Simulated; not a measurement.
# Bi8Pb4Cd2S18, a composed functional: a self-consistent calculation at fixed positions

Program: an electronic-structure code (development build), plane waves with its own PAW datasets. The cell is disordered. It was generated, and needn't be a real material.

## Input

Lengths are in Å, energies in eV and positions fractional. Keys for the starting density, mixing and convergence are left out.

```yaml
crystal:
  lattice:
    - [9.257874, -0.201288, -0.984824]
    - [-0.900984, 10.23183, 1.796562]
    - [0.058937, -0.60081, 8.910872]
  atoms:
    - { symbol: Bi, position: [0.354313, 0.182644, 0.462498] }
    - { symbol: Bi, position: [0.051906, 0.418094, 0.891715] }
    - { symbol: Bi, position: [0.820969, 0.637196, 0.789779] }
    - { symbol: Bi, position: [0.509764, 0.051222, 0.205226] }
    - { symbol: Bi, position: [0.232124, 0.698492, 0.823726] }
    - { symbol: Bi, position: [0.640891, 0.032876, 0.589558] }
    - { symbol: Bi, position: [0.893529, 0.610171, 0.155858] }
    - { symbol: Bi, position: [0.120578, 0.368505, 0.271554] }
    - { symbol: Pb, position: [0.04755, 0.873325, 0.309798] }
    - { symbol: Pb, position: [0.002252, 0.126568, 0.067284] }
    - { symbol: Pb, position: [0.291381, 0.660529, 0.196064] }
    - { symbol: Pb, position: [0.43469, 0.759791, 0.52194] }
    - { symbol: Cd, position: [0.563922, 0.726123, 0.968092] }
    - { symbol: Cd, position: [0.489147, 0.428363, 0.125363] }
    - { symbol: S, position: [0.239173, 0.967164, 0.01911] }
    - { symbol: S, position: [0.722154, 0.991361, 0.929262] }
    - { symbol: S, position: [0.579179, 0.219836, 0.917353] }
    - { symbol: S, position: [0.885306, 0.576243, 0.488172] }
    - { symbol: S, position: [0.730356, 0.862354, 0.208937] }
    - { symbol: S, position: [0.825922, 0.214658, 0.783349] }
    - { symbol: S, position: [0.194108, 0.514935, 0.576999] }
    - { symbol: S, position: [0.273283, 0.179232, 0.811437] }
    - { symbol: S, position: [0.762969, 0.80055, 0.503917] }
    - { symbol: S, position: [0.494567, 0.501714, 0.783805] }
    - { symbol: S, position: [0.962654, 0.86109, 0.960405] }
    - { symbol: S, position: [0.964945, 0.330725, 0.553123] }
    - { symbol: S, position: [0.219107, 0.923521, 0.602145] }
    - { symbol: S, position: [0.573378, 0.522022, 0.496906] }
    - { symbol: S, position: [0.806192, 0.332591, 0.092923] }
    - { symbol: S, position: [0.038914, 0.095499, 0.512085] }
    - { symbol: S, position: [0.812584, 0.138205, 0.319923] }
    - { symbol: S, position: [0.722518, 0.365975, 0.369196] }
kpoints:
  mp_grid: { grid: [2, 2, 2], shift: [0.0, 0.0, 0.5] }
magnetization:
  spin_polarized: false
scf:
  occupations: { method: fermi_dirac }
  lower_state_search: "off"
hamiltonian:
  pseudopotentials: { kind: paw }
  xc: { exchange: r2scan, correlation: pbe }
basis:
  ecutwfc: 500
```

## Result

- Free energy: -179775.1305 eV per cell, -5617.9728 eV per atom (its zero depends on the PAW datasets)
- Energy extrapolated to zero smearing: -179774.8062 eV per cell
- Valence electrons: 324
- k-points at the start of the run: 4
- Spin: not polarised

Electrons near each atom are the smooth valence density's integral over a sphere (radii in Å: Bi 1.40, Pb 1.40, Cd 1.40, S 1.32). The spheres may overlap, only waves up to 11 Å⁻¹ are summed, and the values aren't ionic charges.

| Atom | Electrons |
|---|---|
| Bi 1 | 12.59 |
| Bi 2 | 12.63 |
| Bi 3 | 12.59 |
| Bi 4 | 12.57 |
| Bi 5 | 12.63 |
| Bi 6 | 12.58 |
| Bi 7 | 12.62 |
| Bi 8 | 12.68 |
| Pb 9 | 11.81 |
| Pb 10 | 11.84 |
| Pb 11 | 11.89 |
| Pb 12 | 11.84 |
| Cd 13 | 18.53 |
| Cd 14 | 18.47 |
| S 15 | 5.06 |
| S 16 | 5.07 |
| S 17 | 4.93 |
| S 18 | 5.03 |
| S 19 | 5.10 |
| S 20 | 5.09 |
| S 21 | 5.03 |
| S 22 | 4.91 |
| S 23 | 5.10 |
| S 24 | 4.99 |
| S 25 | 5.11 |
| S 26 | 5.01 |
| S 27 | 5.14 |
| S 28 | 5.00 |
| S 29 | 5.13 |
| S 30 | 5.03 |
| S 31 | 5.11 |
| S 32 | 5.00 |

Long-wave Fourier components of the smooth valence density, as its integral over the cell times exp(-iG·r), in electrons:

| h k l | d, Å | Re | Im |
|---|---|---|---|
| 0 1 0 | 10.299 | -14.3 | 14.8 |
| 1 0 0 | 9.205 | -4.07 | 3.52 |
| 0 0 1 | 8.849 | 23.6 | -24.8 |
| 1 -1 0 | 7.298 | -4.47 | 17.7 |
| 0 1 1 | 7.048 | -37.0 | 7.06 |
| 1 0 -1 | 6.670 | 8.51 | 9.95 |
| 1 1 0 | 6.498 | -7.68 | -6.18 |
| 0 1 -1 | 6.419 | -6.43 | 13.1 |
| 1 0 1 | 6.123 | -2.46 | 7.47 |
| 1 -1 -1 | 6.043 | 20.8 | 18.1 |
| 1 -1 1 | 5.292 | 2.06 | -1.89 |
| 1 1 -1 | 5.240 | 0.22 | 3.46 |
| 1 1 1 | 5.236 | 24.9 | -12.8 |
| 0 2 0 | 5.149 | -6.50 | -20.6 |

This state isn't known to be the ground state.
